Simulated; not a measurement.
# La2Al2O6, a composed functional: a self-consistent calculation at fixed positions

Program: an electronic-structure code (development build), plane waves with its own PAW datasets. The cell is a known structure type with other elements put in, at an estimated volume. It was generated, and needn't be a real material.

## Input

Lengths are in Å, energies in eV and positions fractional. Keys for the starting density, mixing and convergence are left out.

```yaml
crystal:
  lattice:
    - [1.865867, 3.231773, 0.0]
    - [-1.865867, 3.231773, 0.0]
    - [0.0, 0.0, 10.66789]
  atoms:
    - { symbol: La, position: [0.0, 0.0, 0.0] }
    - { symbol: La, position: [0.0, 0.0, 0.5] }
    - { symbol: Al, position: [0.3333, 0.3334, 0.25] }
    - { symbol: Al, position: [0.6666, 0.6667, 0.75] }
    - { symbol: O, position: [0.0, 0.0, 0.25] }
    - { symbol: O, position: [0.0, 0.0, 0.75] }
    - { symbol: O, position: [0.3333, 0.3334, 0.077] }
    - { symbol: O, position: [0.6666, 0.6667, 0.577] }
    - { symbol: O, position: [0.3333, 0.3334, 0.423] }
    - { symbol: O, position: [0.6667, 0.6667, 0.923] }
kpoints:
  mp_grid: { grid: [6, 6, 2], shift: [0.0, 0.0, 0.5] }
magnetization:
  spin_polarized: false
scf:
  occupations: { method: fermi_dirac, width: 0.0143 }
  lower_state_search: "off"
hamiltonian:
  pseudopotentials: { kind: paw }
  xc: { exchange: { slater: 0.68, rpw86: 0.32 }, correlation: lda }
basis:
  ecutwfc: 420
```

## Result

- Free energy: -16794.6922 eV per cell, -1679.4692 eV per atom (its zero depends on the PAW datasets)
- Energy extrapolated to zero smearing: -16794.6922 eV per cell
- Valence electrons: 64
- k-points at the start of the run: 36
- Spin: not polarised

Electrons near each atom are the smooth valence density's integral over a sphere (radii in Å: La 1.40, Al 1.40, O 0.95). The spheres may overlap, only waves up to 11 Å⁻¹ are summed, and the values aren't ionic charges.

| Atom | Electrons |
|---|---|
| La 1 | 8.55 |
| La 2 | 8.55 |
| Al 3 | 2.83 |
| Al 4 | 2.83 |
| O 5 | 5.65 |
| O 6 | 5.65 |
| O 7 | 5.83 |
| O 8 | 5.83 |
| O 9 | 5.83 |
| O 10 | 5.83 |

Long-wave Fourier components of the smooth valence density, as the integral over the cell of the density times exp(-iG·r), in electrons:

| h k l | d, Å | Re | Im |
|---|---|---|---|
| 0 0 2 | 5.334 | 13.8 | 0.00 |
| 0 1 0 | 3.232 | 8.75 | 0.00 |
| 1 0 0 | 3.232 | 8.75 | 0.00 |
| 1 1 0 | 3.232 | 8.75 | 0.00 |
| 0 1 1 | 3.093 | -8.49 | 0.00 |
| 0 1 -1 | 3.093 | 8.49 | 0.00 |
| 1 0 1 | 3.093 | -8.49 | 0.00 |
| 1 0 -1 | 3.093 | 8.49 | 0.00 |
| 1 1 1 | 3.093 | 8.49 | 0.00 |
| 1 1 -1 | 3.093 | -8.49 | 0.00 |
| 0 1 2 | 2.764 | -6.10 | 0.00 |
| 0 1 -2 | 2.764 | -6.10 | 0.00 |
| 1 0 2 | 2.764 | -6.10 | 0.00 |
| 1 0 -2 | 2.764 | -6.10 | 0.00 |

This state isn't known to be the ground state.
